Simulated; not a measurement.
# Ru2Si2Ce, PBE: a self-consistent calculation at fixed positions

Program: an electronic-structure code (development build), plane waves with its own PAW datasets. The cell matches entry 1527725 of the Crystallography Open Database, at 0.991 times its volume per atom.

## Input

Lengths are in Å, energies in eV and positions fractional. Keys for the starting density, mixing and convergence are left out.

```yaml
crystal:
  lattice:
    - [-2.08630818, 2.08630818, 4.88250951]
    - [2.08630818, -2.08630818, 4.88250951]
    - [2.08630818, 2.08630818, -4.88250951]
  atoms:
    - { symbol: Ru, position: [0.75, 0.25, 0.5], spin: 2.0 }
    - { symbol: Ru, position: [0.25, 0.75, 0.5], spin: 2.0 }
    - { symbol: Si, position: [0.3684, 0.3684, 0.0] }
    - { symbol: Si, position: [0.6316, 0.6316, 0.0] }
    - { symbol: Ce, position: [0.0, 0.0, 0.0], spin: 1.0 }
kpoints:
  mp_grid: { grid: [5, 5, 6], shift: [0.0, 0.0, 0.0] }
magnetization:
  spin_polarized: true
scf:
  occupations: { method: fermi_dirac }
hamiltonian:
  pseudopotentials: { kind: paw }
  xc: pbe
basis:
  ecutwfc: 420
```

## Result

- Free energy: -19608.9996 eV per cell, -3921.7999 eV per atom (its zero depends on the PAW datasets)
- Energy extrapolated to zero smearing: -19608.9049 eV per cell
- Valence electrons: 52
- k-points at the start of the run: 48
- Spin: collinear
- Total spin moment of the cell: about 0.5 μB

Electrons near each atom are the smooth valence density's integral over a sphere (radii in Å: Ru 1.40, Si 1.40, Ce 1.40). The spheres may overlap, only waves up to 11 Å⁻¹ are summed, and the values aren't ionic charges. The spin moments are the program's own, from other spheres that don't overlap.

| Atom | Electrons | Spin moment, μB |
|---|---|---|
| Ru 1 | 15.46 | -0.01 |
| Ru 2 | 15.46 | -0.01 |
| Si 3 | 3.94 | 0.00 |
| Si 4 | 3.94 | 0.00 |
| Ce 5 | 9.32 | 0.46 |

Long-wave Fourier components of the smooth valence density, as its integral over the cell times exp(-iG·r), in electrons:

| h k l | d, Å | Re | Im |
|---|---|---|---|
| 1 1 -1 | 4.883 | -18.6 | 0.00 |
| 0 1 0 | 3.837 | 3.94 | 0.00 |
| 0 1 -1 | 3.837 | 3.94 | 0.00 |
| 1 0 0 | 3.837 | 3.94 | 0.00 |
| 1 0 -1 | 3.837 | 3.94 | 0.00 |
| 0 0 1 | 2.950 | -12.6 | 0.00 |
| 1 -1 0 | 2.950 | -12.6 | 0.00 |
| 2 1 -2 | 2.567 | 4.32 | 0.00 |
| 1 2 -2 | 2.567 | 4.32 | 0.00 |
| 1 2 -1 | 2.567 | 4.32 | 0.00 |
| 2 1 -1 | 2.567 | 4.32 | 0.00 |
| 2 0 -1 | 2.525 | 19.1 | 0.00 |
| 0 2 -1 | 2.525 | 19.1 | 0.00 |
| 1 1 0 | 2.525 | 19.1 | 0.00 |

This state isn't known to be the ground state. An open f shell has many self-consistent states, and a run often ends in a higher one.
